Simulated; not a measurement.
# NiPTb2O5, r2SCAN: a self-consistent calculation at fixed positions

Program: an electronic-structure code (development build), plane waves with its own PAW datasets. The cell is a known structure type with other elements put in, at an estimated volume. It was generated, and needn't be a real material.

## Input

Lengths are in Å, energies in eV and positions fractional. Keys for the starting density, mixing and convergence are left out.

```yaml
crystal:
  lattice:
    - [0.0, 5.597957, 0.0]
    - [3.651219, 0.0, 0.0]
    - [1.82561, 2.798978, -5.504818]
  atoms:
    - { symbol: Ni, position: [0.5, 0.5, 0.0] }
    - { symbol: P, position: [0.0, 0.0, 0.0] }
    - { symbol: Tb, position: [0.7028, 0.2028, 0.5944] }
    - { symbol: Tb, position: [0.2972, 0.7972, 0.4056] }
    - { symbol: O, position: [0.086, 0.325, 0.35] }
    - { symbol: O, position: [0.564, 0.325, 0.35] }
    - { symbol: O, position: [0.914, 0.675, 0.65] }
    - { symbol: O, position: [0.436, 0.675, 0.65] }
    - { symbol: O, position: [0.5, 0.0, 0.0] }
kpoints:
  mp_grid: { grid: [4, 5, 3], shift: [0.5, 0.0, 0.5] }
magnetization:
  spin_polarized: false
scf:
  occupations: { method: cold, width: 0.1412 }
hamiltonian:
  pseudopotentials: { kind: paw }
  xc: r2scan
basis:
  ecutwfc: 500
```

## Result

- Free energy: -29349.6184 eV per cell, -3261.0687 eV per atom (its zero depends on the PAW datasets)
- Energy extrapolated to zero smearing: -29349.6105 eV per cell
- Valence electrons: 91
- k-points at the start of the run: 30 (the crystal's symmetry wasn't imposed)
- Spin: not polarised

Electrons near each atom are the smooth valence density's integral over a sphere (radii in Å: Ni 1.38, P 1.39, Tb 1.40, O 0.95). The spheres may overlap, only waves up to 11 Å⁻¹ are summed, and the values aren't ionic charges.

| Atom | Electrons |
|---|---|
| Ni 1 | 18.02 |
| P 2 | 3.59 |
| Tb 3 | 17.44 |
| Tb 4 | 17.44 |
| O 5 | 5.74 |
| O 6 | 5.74 |
| O 7 | 5.74 |
| O 8 | 5.74 |
| O 9 | 5.81 |

Long-wave Fourier components of the smooth valence density, as its integral over the cell times exp(-iG·r), in electrons:

| h k l | d, Å | Re | Im |
|---|---|---|---|
| 0 0 1 | 5.505 | -14.1 | 0.00 |
| 1 0 0 | 4.990 | -27.7 | 0.00 |
| 1 0 1 | 4.990 | -27.7 | 0.00 |
| 0 1 1 | 3.466 | -8.88 | 0.00 |
| 0 1 0 | 3.466 | -8.88 | 0.00 |
| 1 0 -1 | 3.069 | 3.05 | 0.00 |
| 1 0 2 | 3.069 | 3.05 | 0.00 |
| 1 1 1 | 3.058 | -11.6 | 0.00 |
| 1 -1 0 | 3.058 | -11.6 | 0.00 |
| 2 0 1 | 2.799 | 23.5 | 0.00 |
| 0 0 2 | 2.752 | 21.1 | 0.00 |
| 1 -1 -1 | 2.673 | 26.5 | 0.00 |
| 1 1 2 | 2.673 | 26.5 | 0.00 |
| 1 1 0 | 2.673 | 26.5 | 0.00 |

This state isn't known to be the ground state.
